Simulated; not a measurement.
# Ca2W2F8, RPBE: a self-consistent calculation at fixed positions

Program: an electronic-structure code (development build), plane waves with its own PAW datasets. The cell is a known structure type with other elements put in, at an estimated volume. It was generated, and needn't be a real material.

## Input

Lengths are in Å, energies in eV and positions fractional. Keys for the starting density, mixing and convergence are left out.

```yaml
crystal:
  lattice:
    - [0.0, 5.561487, 0.0]
    - [5.561487, 0.0, 0.0]
    - [2.780743, 2.780743, -6.034258]
  atoms:
    - { symbol: Ca, position: [0.875, 0.625, 0.75] }
    - { symbol: Ca, position: [0.125, 0.375, 0.25] }
    - { symbol: W, position: [0.375, 0.125, 0.75] }
    - { symbol: W, position: [0.625, 0.875, 0.25] }
    - { symbol: F, position: [0.21999, 0.36066, 0.58272] }
    - { symbol: F, position: [0.86066, 0.19729, 0.08272] }
    - { symbol: F, position: [0.69729, 0.05662, 0.58272] }
    - { symbol: F, position: [0.55662, 0.71999, 0.08272] }
    - { symbol: F, position: [0.78001, 0.63934, 0.41728] }
    - { symbol: F, position: [0.13934, 0.80271, 0.91728] }
    - { symbol: F, position: [0.30271, 0.94338, 0.41728] }
    - { symbol: F, position: [0.44338, 0.28001, 0.91728] }
kpoints:
  mp_grid: { grid: [4, 4, 3], shift: [0.0, 0.0, 0.5] }
magnetization:
  spin_polarized: false
scf:
  occupations: { method: fermi_dirac, width: 0.0848 }
  lower_state_search: "off"
hamiltonian:
  pseudopotentials: { kind: paw }
  xc: rpbe
basis:
  ecutwfc: 420
```

## Result

- Free energy: -30917.3233 eV per cell, -2576.4436 eV per atom (its zero depends on the PAW datasets)
- Energy extrapolated to zero smearing: -30917.1950 eV per cell
- Valence electrons: 104
- k-points at the start of the run: 26
- Spin: not polarised

Electrons near each atom are the smooth valence density's integral over a sphere (radii in Å: Ca 1.40, W 1.40, F 0.96). The spheres may overlap, only waves up to 11 Å⁻¹ are summed, and the values aren't ionic charges.

| Atom | Electrons |
|---|---|
| Ca 1 | 8.30 |
| Ca 2 | 8.30 |
| W 3 | 13.45 |
| W 4 | 13.45 |
| F 5 | 6.80 |
| F 6 | 6.80 |
| F 7 | 6.80 |
| F 8 | 6.80 |
| F 9 | 6.80 |
| F 10 | 6.80 |
| F 11 | 6.80 |
| F 12 | 6.80 |

Long-wave Fourier components of the smooth valence density, as its integral over the cell times exp(-iG·r), in electrons:

| h k l | d, Å | Re | Im |
|---|---|---|---|
| 1 0 0 | 5.051 | -10.1 | 0.00 |
| 0 1 0 | 5.051 | 10.1 | 0.00 |
| 0 1 1 | 5.051 | 10.1 | 0.00 |
| 1 0 1 | 5.051 | 10.1 | 0.00 |
| 1 1 0 | 3.295 | -29.0 | 0.00 |
| 1 1 2 | 3.295 | 29.0 | 0.00 |
| 1 -1 -1 | 3.295 | -29.0 | 0.00 |
| 1 -1 1 | 3.295 | 29.0 | 0.00 |
| 0 1 2 | 3.260 | -10.9 | 0.00 |
| 0 1 -1 | 3.260 | -10.9 | 0.00 |
| 1 0 2 | 3.260 | 10.9 | 0.00 |
| 1 0 -1 | 3.260 | -10.9 | 0.00 |
| 0 0 2 | 3.017 | -3.80 | 0.00 |
| 0 2 1 | 2.781 | -3.35 | 0.00 |

This state isn't known to be the ground state.
